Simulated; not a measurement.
# Ba2Br2F2, PBE with spin-orbit coupling: a self-consistent calculation at fixed positions

Program: an electronic-structure code (development build), plane waves with its own PAW datasets. The cell is strained, with displaced atoms. It was generated, and needn't be a real material.

## Input

Lengths are in Å, energies in eV and positions fractional. Keys for the starting density, mixing and convergence are left out.

```yaml
crystal:
  lattice:
    - [4.57174, -0.001743, -0.011048]
    - [-0.001743, 4.469723, 0.028402]
    - [-0.018236, 0.046881, 7.353742]
  atoms:
    - { symbol: Ba, position: [0.265552, 0.273252, 0.180053] }
    - { symbol: Ba, position: [0.752631, 0.748229, 0.80474] }
    - { symbol: Br, position: [0.280614, 0.22807, 0.64771] }
    - { symbol: Br, position: [0.746839, 0.777576, 0.36795] }
    - { symbol: F, position: [0.774261, 0.23966, 0.009188] }
    - { symbol: F, position: [0.249553, 0.765706, 0.019675] }
kpoints:
  mp_grid: { grid: [4, 4, 3], shift: [0.5, 0.5, 0.5] }
magnetization:
  noncollinear: true
  spin_orbit: true
scf:
  occupations: { method: cold, width: 0.101 }
hamiltonian:
  pseudopotentials: { kind: paw_fr }
  xc: pbe
basis:
  ecutwfc: 420
```

## Result

- Free energy: -19105.3562 eV per cell, -3184.2260 eV per atom (its zero depends on the PAW datasets)
- Energy extrapolated to zero smearing: -19105.3562 eV per cell
- Valence electrons: 48
- k-points at the start of the run: 24
- Spin: spinor wavefunctions, with every site's spin moment under 0.01 μB

Electrons near each atom are the smooth valence density's integral over a sphere (radii in Å: Ba 1.40, Br 1.40, F 0.96). The spheres may overlap, only waves up to 11 Å⁻¹ are summed, and the values aren't ionic charges.

| Atom | Electrons |
|---|---|
| Ba 1 | 7.37 |
| Ba 2 | 7.34 |
| Br 3 | 6.12 |
| Br 4 | 6.13 |
| F 5 | 6.71 |
| F 6 | 6.71 |

Long-wave Fourier components of the smooth valence density, as its integral over the cell times exp(-iG·r), in electrons:

| h k l | d, Å | Re | Im |
|---|---|---|---|
| 0 0 1 | 7.353 | 11.8 | -0.60 |
| 1 0 0 | 4.572 | -0.53 | 0.04 |
| 0 1 0 | 4.470 | 1.64 | 0.01 |
| 1 0 -1 | 3.891 | 4.56 | -0.74 |
| 1 0 1 | 3.874 | -1.90 | -0.98 |
| 0 1 1 | 3.841 | -2.51 | -0.36 |
| 0 1 -1 | 3.798 | 2.19 | -1.22 |
| 0 0 2 | 3.677 | 3.77 | -2.67 |
| 1 -1 0 | 3.197 | 2.67 | 0.30 |
| 1 1 0 | 3.195 | -2.63 | 0.57 |
| 1 -1 -1 | 2.946 | -13.0 | -0.35 |
| 1 1 1 | 2.936 | 12.7 | -2.42 |
| 1 1 -1 | 2.924 | 11.0 | 0.37 |
| 1 -1 1 | 2.919 | -10.3 | 2.03 |

This state isn't known to be the ground state.
